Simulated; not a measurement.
# O3PbTi, PBE: a self-consistent calculation at fixed positions

Program: an electronic-structure code (development build), plane waves with its own PAW datasets. The cell is strained, with displaced atoms. It was generated, and needn't be a real material.

## Input

Lengths are in Å, energies in eV and positions fractional. Keys for the starting density, mixing and convergence are left out.

```yaml
crystal:
  lattice:
    - [4.03710337, -0.01468833, -0.09783712]
    - [-0.01468833, 3.99285164, 0.01813979]
    - [-0.1036238, 0.01921269, 4.25782288]
  atoms:
    - { symbol: O, position: [0.49955617, 0.99674752, 0.61966174] }
    - { symbol: O, position: [0.00617747, 0.50207621, 0.60061807] }
    - { symbol: O, position: [0.51021613, 0.50396879, 0.12309531] }
    - { symbol: Pb, position: [0.00945381, 0.009687, 0.98734853] }
    - { symbol: Ti, position: [0.4889703, 0.49396347, 0.53061808] }
kpoints:
  mp_grid: { grid: [5, 5, 4], shift: [0.0, 0.5, 0.0] }
magnetization:
  spin_polarized: false
scf:
  occupations: { method: fermi_dirac }
  lower_state_search: "off"
hamiltonian:
  pseudopotentials: { kind: paw }
  xc: pbe
basis:
  ecutwfc: 420
```

## Result

- Free energy: -16112.3527 eV per cell, -3222.4705 eV per atom (its zero depends on the PAW datasets)
- Energy extrapolated to zero smearing: -16112.3527 eV per cell
- Valence electrons: 44
- k-points at the start of the run: 51
- Spin: not polarised

Electrons near each atom are the smooth valence density's integral over a sphere (radii in Å: O 0.95, Pb 1.40, Ti 1.40). The spheres may overlap, only waves up to 11 Å⁻¹ are summed, and the values aren't ionic charges.

| Atom | Electrons |
|---|---|
| O 1 | 5.66 |
| O 2 | 5.65 |
| O 3 | 5.68 |
| Pb 4 | 11.78 |
| Ti 5 | 11.82 |

Long-wave Fourier components of the smooth valence density, as the integral over the cell of the density times exp(-iG·r), in electrons:

| h k l | d, Å | Re | Im |
|---|---|---|---|
| 0 0 1 | 4.254 | -3.33 | 5.46 |
| 1 0 0 | 4.034 | -4.34 | -1.06 |
| 0 1 0 | 3.993 | -4.35 | -0.59 |
| 1 0 -1 | 3.001 | 10.4 | -1.55 |
| 0 1 1 | 2.924 | 11.4 | 2.53 |
| 0 1 -1 | 2.898 | 11.1 | -2.92 |
| 1 0 1 | 2.858 | 10.8 | 2.27 |
| 1 -1 0 | 2.848 | 9.54 | 0.25 |
| 1 1 0 | 2.828 | 9.38 | -0.35 |
| 1 -1 -1 | 2.412 | 8.69 | 5.52 |
| 1 1 -1 | 2.386 | 8.66 | 4.23 |
| 1 1 1 | 2.325 | 7.65 | -7.29 |
| 1 -1 1 | 2.323 | 7.78 | -6.10 |
| 0 0 2 | 2.127 | 10.7 | -10.9 |

This state isn't known to be the ground state.
